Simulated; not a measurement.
# Ti2Fe4O8, PBE +U: a self-consistent calculation at fixed positions

Program: an electronic-structure code (development build), plane waves with its own PAW datasets. The cell is a known structure type with other elements put in, at an estimated volume. It was generated, and needn't be a real material.

## Input

Lengths are in Å, energies in eV and positions fractional. Keys for the starting density, mixing and convergence are left out.

```yaml
crystal:
  lattice:
    - [0.0, 5.63033996, 0.0]
    - [5.63033996, 0.0, 0.0]
    - [2.81516998, 2.81516998, -4.56365165]
  atoms:
    - { symbol: Ti, position: [0.0, 0.0, 0.0] }
    - { symbol: Ti, position: [0.75, 0.25, 0.5] }
    - { symbol: Fe, position: [0.875, 0.625, 0.75] }
    - { symbol: Fe, position: [0.375, 0.625, 0.25] }
    - { symbol: Fe, position: [0.375, 0.625, 0.75] }
    - { symbol: Fe, position: [0.375, 0.125, 0.25] }
    - { symbol: O, position: [0.624, 0.377, 0.246] }
    - { symbol: O, position: [0.127, 0.38, 0.746] }
    - { symbol: O, position: [0.13, 0.377, 0.246] }
    - { symbol: O, position: [0.127, 0.874, 0.746] }
    - { symbol: O, position: [0.126, 0.873, 0.254] }
    - { symbol: O, position: [0.623, 0.376, 0.754] }
    - { symbol: O, position: [0.62, 0.873, 0.254] }
    - { symbol: O, position: [0.623, 0.87, 0.754] }
kpoints:
  mp_grid: { grid: [4, 4, 4], shift: [0.0, 0.0, 0.5] }
magnetization:
  spin_polarized: true
scf:
  occupations: { method: cold, width: 0.2408 }
hamiltonian:
  pseudopotentials: { kind: paw }
  xc: pbe
  hubbard:
    projectors: all-electron-ortho-atomic
    sites:
      - { species: Fe, l: d, u_eff: 3.89 }
      - { species: Ti, l: d, u_eff: 2.11 }
basis:
  ecutwfc: 420
```

## Result

- Free energy: -27456.7861 eV per cell, -1961.1990 eV per atom (its zero depends on the PAW datasets)
- Energy extrapolated to zero smearing: -27456.7861 eV per cell
- Valence electrons: 136
- k-points at the start of the run: 32 (the crystal's symmetry wasn't imposed)
- Spin: collinear
- Total spin moment of the cell: about 0.0 μB

Electrons near each atom are the smooth valence density's integral over a sphere (radii in Å: Ti 1.40, Fe 1.40, O 0.95). The spheres may overlap, only waves up to 11 Å⁻¹ are summed, and the values aren't ionic charges. The spin moments are the program's own, from other spheres that don't overlap.

| Atom | Electrons | Spin moment, μB |
|---|---|---|
| Ti 1 | 12.31 | 0.00 |
| Ti 2 | 12.31 | 0.00 |
| Fe 3 | 15.95 | 3.27 |
| Fe 4 | 15.95 | -3.28 |
| Fe 5 | 15.95 | -3.27 |
| Fe 6 | 15.95 | 3.28 |
| O 7 | 5.82 | 0.01 |
| O 8 | 5.82 | -0.03 |
| O 9 | 5.82 | -0.01 |
| O 10 | 5.82 | 0.02 |
| O 11 | 5.82 | 0.01 |
| O 12 | 5.82 | 0.02 |
| O 13 | 5.82 | -0.01 |
| O 14 | 5.82 | -0.03 |

Long-wave Fourier components of the smooth valence density, as its integral over the cell times exp(-iG·r), in electrons:

| h k l | d, Å | Re | Im |
|---|---|---|---|
| 0 1 0 | 4.792 | -10.4 | 10.4 |
| 0 1 1 | 4.792 | -10.4 | -10.4 |
| 1 0 0 | 4.792 | -10.4 | -10.4 |
| 1 0 1 | 4.792 | -10.4 | 10.4 |
| 1 1 0 | 3.000 | 14.4 | 0.00 |
| 1 1 2 | 3.000 | 14.4 | 0.00 |
| 1 -1 1 | 3.000 | 14.4 | 0.00 |
| 1 -1 -1 | 3.000 | 14.4 | 0.00 |
| 0 2 1 | 2.815 | 14.0 | 0.00 |
| 2 0 1 | 2.815 | 14.0 | 0.00 |
| 0 1 2 | 2.677 | 21.3 | -21.3 |
| 0 1 -1 | 2.677 | 21.3 | 21.3 |
| 1 0 2 | 2.677 | 21.3 | 21.3 |
| 1 0 -1 | 2.677 | 21.3 | -21.3 |

This state isn't known to be the ground state.
